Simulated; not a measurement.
# Cl3RbNb, r2SCAN: a self-consistent calculation at fixed positions

Program: an electronic-structure code (development build), plane waves with its own PAW datasets. The cell is a known structure type with other elements put in, then strained and with its atoms displaced. It was generated, and needn't be a real material.

## Input

Lengths are in Å, energies in eV and positions fractional. Keys for the starting density, mixing and convergence are left out.

```yaml
crystal:
  lattice:
    - [5.061377, 0.000722, -0.042114]
    - [0.000722, 4.884963, 0.066142]
    - [-0.042114, 0.066142, 5.14634]
  atoms:
    - { symbol: Cl, position: [0.993927, 0.511425, 0.509106] }
    - { symbol: Cl, position: [0.489569, 0.980808, 0.506153] }
    - { symbol: Cl, position: [0.470998, 0.495967, 0.993709] }
    - { symbol: Rb, position: [0.025155, 0.02102, 0.983471] }
    - { symbol: Nb, position: [0.486594, 0.483539, 0.501747] }
kpoints:
  mp_grid: { grid: [4, 4, 4], shift: [0.0, 0.0, 0.5] }
magnetization:
  spin_polarized: false
scf:
  occupations: { method: fermi_dirac }
  lower_state_search: "off"
hamiltonian:
  pseudopotentials: { kind: paw }
  xc: r2scan
basis:
  ecutwfc: 500
```

## Result

- Free energy: -11099.0913 eV per cell, -2219.8183 eV per atom (its zero depends on the PAW datasets)
- Energy extrapolated to zero smearing: -11099.0314 eV per cell
- Valence electrons: 43
- k-points at the start of the run: 32
- Spin: not polarised

Electrons near each atom are the smooth valence density's integral over a sphere (radii in Å: Cl 1.28, Rb 1.40, Nb 1.40). The spheres may overlap, only waves up to 11 Å⁻¹ are summed, and the values aren't ionic charges.

| Atom | Electrons |
|---|---|
| Cl 1 | 6.32 |
| Cl 2 | 6.37 |
| Cl 3 | 6.30 |
| Rb 4 | 7.45 |
| Nb 5 | 11.31 |

Long-wave Fourier components of the smooth valence density, as its integral over the cell times exp(-iG·r), in electrons:

| h k l | d, Å | Re | Im |
|---|---|---|---|
| 0 0 1 | 5.144 | -9.10 | 1.56 |
| 1 0 0 | 5.061 | -8.96 | -3.04 |
| 0 1 0 | 4.884 | -8.90 | -0.95 |
| 1 0 -1 | 3.638 | 8.63 | -1.15 |
| 0 1 1 | 3.590 | 8.67 | -0.60 |
| 1 0 1 | 3.578 | 8.76 | -0.45 |
| 1 1 0 | 3.515 | 8.20 | 0.28 |
| 1 -1 0 | 3.513 | 8.54 | 0.15 |
| 0 1 -1 | 3.496 | 8.38 | -0.93 |
| 1 -1 -1 | 2.943 | 7.56 | 0.42 |
| 1 1 1 | 2.913 | 7.40 | -0.88 |
| 1 1 -1 | 2.892 | 7.13 | -1.44 |
| 1 -1 1 | 2.861 | 7.19 | 1.00 |
| 0 0 2 | 2.572 | 17.0 | 0.25 |

This state isn't known to be the ground state.
